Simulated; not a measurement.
# Ba2Si2O6V, PBE: a self-consistent calculation at fixed positions

Program: an electronic-structure code (development build), plane waves with its own PAW datasets. The cell is a known structure type with other elements put in, at an estimated volume. It was generated, and needn't be a real material.

## Input

Lengths are in Å, energies in eV and positions fractional. Keys for the starting density, mixing and convergence are left out.

```yaml
crystal:
  lattice:
    - [2.78880711, 4.83035171, 0.0]
    - [-2.78880711, 4.83035171, 0.0]
    - [0.0, -3.22023481, 5.7484712]
  atoms:
    - { symbol: Ba, position: [0.22414, 0.22414, 0.67242] }
    - { symbol: Ba, position: [0.77586, 0.77586, 0.32758] }
    - { symbol: Si, position: [0.4099, 0.4099, 0.2297] }
    - { symbol: Si, position: [0.5901, 0.5901, 0.7703] }
    - { symbol: O, position: [0.2606, 0.7083, 0.2295] }
    - { symbol: O, position: [0.2606, 0.2606, 0.2295] }
    - { symbol: O, position: [0.7083, 0.2606, 0.2295] }
    - { symbol: O, position: [0.7394, 0.2917, 0.7705] }
    - { symbol: O, position: [0.2917, 0.7394, 0.7705] }
    - { symbol: O, position: [0.7394, 0.7394, 0.7705] }
    - { symbol: V, position: [0.0, 0.0, 0.0], spin: 2.0 }
kpoints:
  mp_grid: { grid: [4, 4, 3], shift: [0.5, 0.5, 0.0] }
magnetization:
  spin_polarized: true
scf:
  occupations: { method: fermi_dirac, width: 0.1031 }
hamiltonian:
  pseudopotentials: { kind: paw }
  xc: pbe
basis:
  ecutwfc: 420
```

## Result

- Free energy: -19491.6688 eV per cell, -1771.9699 eV per atom (its zero depends on the PAW datasets)
- Energy extrapolated to zero smearing: -19491.6364 eV per cell
- Valence electrons: 77
- k-points at the start of the run: 16
- Spin: collinear
- Total spin moment of the cell: about 3.0 μB

Electrons near each atom are the smooth valence density's integral over a sphere (radii in Å: Ba 1.40, Si 1.40, O 0.95, V 1.40). The spheres may overlap, only waves up to 11 Å⁻¹ are summed, and the values aren't ionic charges. The spin moments are the program's own, from other spheres that don't overlap.

| Atom | Electrons | Spin moment, μB |
|---|---|---|
| Ba 1 | 7.40 | -0.01 |
| Ba 2 | 7.40 | -0.01 |
| Si 3 | 9.32 | 0.00 |
| Si 4 | 9.32 | 0.00 |
| O 5 | 5.95 | 0.00 |
| O 6 | 5.95 | 0.00 |
| O 7 | 5.95 | 0.00 |
| O 8 | 5.95 | 0.00 |
| O 9 | 5.95 | 0.00 |
| O 10 | 5.95 | 0.00 |
| V 11 | 12.04 | 2.31 |

Long-wave Fourier components of the smooth valence density, as its integral over the cell times exp(-iG·r), in electrons:

| h k l | d, Å | Re | Im |
|---|---|---|---|
| 0 0 1 | 5.748 | 9.60 | 0.00 |
| 0 1 0 | 4.651 | 4.35 | 0.00 |
| 1 0 0 | 4.651 | 4.35 | 0.00 |
| 1 1 -1 | 4.651 | 4.35 | 0.00 |
| 0 1 -1 | 4.214 | 11.7 | 0.00 |
| 1 0 -1 | 4.214 | 11.7 | 0.00 |
| 1 1 0 | 4.214 | 11.7 | 0.00 |
| 0 1 1 | 3.216 | 3.34 | 0.00 |
| 1 0 1 | 3.216 | 3.34 | 0.00 |
| 1 1 -2 | 3.216 | 3.34 | 0.00 |
| 0 0 2 | 2.874 | -22.7 | 0.00 |
| 0 1 -2 | 2.807 | 19.5 | 0.00 |
| 1 0 -2 | 2.807 | 19.5 | 0.00 |
| 1 1 1 | 2.807 | 19.5 | 0.00 |

This state isn't known to be the ground state.
